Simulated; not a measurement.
# Yb2Bi2Au2, PBE: a self-consistent calculation at fixed positions

Program: an electronic-structure code (development build), plane waves with its own PAW datasets. The cell is strained, with displaced atoms. It was generated, and needn't be a real material.

## Input

Lengths are in Å, energies in eV and positions fractional. Keys for the starting density, mixing and convergence are left out.

```yaml
crystal:
  lattice:
    - [-3.329572, 6.781415, 3.283815]
    - [3.37759, -0.061431, 3.454694]
    - [3.392728, 3.460569, -0.076568]
  atoms:
    - { symbol: Yb, position: [0.12652, 0.381054, 0.228809], spin: 1, spin_axis: [-0.11306, -0.88277, 0.45599] }
    - { symbol: Yb, position: [0.627373, 0.873684, 0.244224], spin: 1, spin_axis: [0.43717, -0.48862, -0.75507] }
    - { symbol: Bi, position: [0.252852, 0.739775, 0.492722] }
    - { symbol: Bi, position: [0.73361, 0.230323, 0.507152] }
    - { symbol: Au, position: [0.020213, 0.01147, 0.004754] }
    - { symbol: Au, position: [0.502632, 0.512342, 0.977164] }
kpoints:
  mp_grid: { grid: [3, 4, 5], shift: [0.0, 0.5, 0.0] }
magnetization:
  noncollinear: true
  spin_orbit: false
scf:
  occupations: { method: methfessel_paxton, width: 0.2297 }
hamiltonian:
  pseudopotentials: { kind: paw }
  xc: pbe
basis:
  ecutwfc: 420
```

## Result

- Free energy: -78683.0675 eV per cell, -13113.8446 eV per atom (its zero depends on the PAW datasets)
- Energy extrapolated to zero smearing: -78683.1025 eV per cell
- Valence electrons: 116
- k-points at the start of the run: 30
- Spin: spinor wavefunctions
- Total spin moment of the cell: about (0.1, -0.6, -0.1) μB

Electrons near each atom are the smooth valence density's integral over a sphere (radii in Å: Yb 1.40, Bi 1.40, Au 1.40). The spheres may overlap, only waves up to 11 Å⁻¹ are summed, and the values aren't ionic charges. The spin moments are the program's own, under a smooth weight round each atom that overlaps its neighbours', so an atom can show some of a neighbour's spin and they needn't add up to the total.

| Atom | Electrons | Spin moment (x, y, z), μB |
|---|---|---|
| Yb 1 | 22.20 | 0.05, -0.27, -0.04 |
| Yb 2 | 22.21 | 0.05, -0.25, -0.04 |
| Bi 3 | 12.98 | 0.00, 0.00, 0.00 |
| Bi 4 | 12.98 | 0.00, -0.01, 0.00 |
| Au 5 | 17.82 | 0.00, 0.00, 0.00 |
| Au 6 | 17.81 | 0.00, 0.00, 0.00 |

Long-wave Fourier components of the smooth valence density, as its integral over the cell times exp(-iG·r), in electrons:

| h k l | d, Å | Re | Im |
|---|---|---|---|
| 1 0 0 | 7.740 | -1.68 | -1.92 |
| 1 0 1 | 4.207 | 1.75 | -5.44 |
| 0 1 0 | 4.201 | 0.01 | 0.78 |
| 0 1 1 | 4.082 | -0.35 | -3.15 |
| 0 0 1 | 4.022 | 11.3 | -36.0 |
| 1 -1 0 | 3.998 | 8.14 | 38.9 |
| 1 1 1 | 3.907 | 5.94 | 32.0 |
| 2 0 0 | 3.870 | 7.09 | -42.9 |
| 1 1 0 | 3.447 | 8.28 | -0.40 |
| 2 0 1 | 3.438 | 8.16 | -2.83 |
| 1 -1 -1 | 3.373 | 8.46 | 0.59 |
| 1 0 -1 | 3.155 | 2.86 | -0.39 |
| 2 -1 0 | 3.134 | 0.66 | -2.10 |
| 2 1 1 | 3.095 | 0.19 | -3.62 |

This state isn't known to be the ground state.
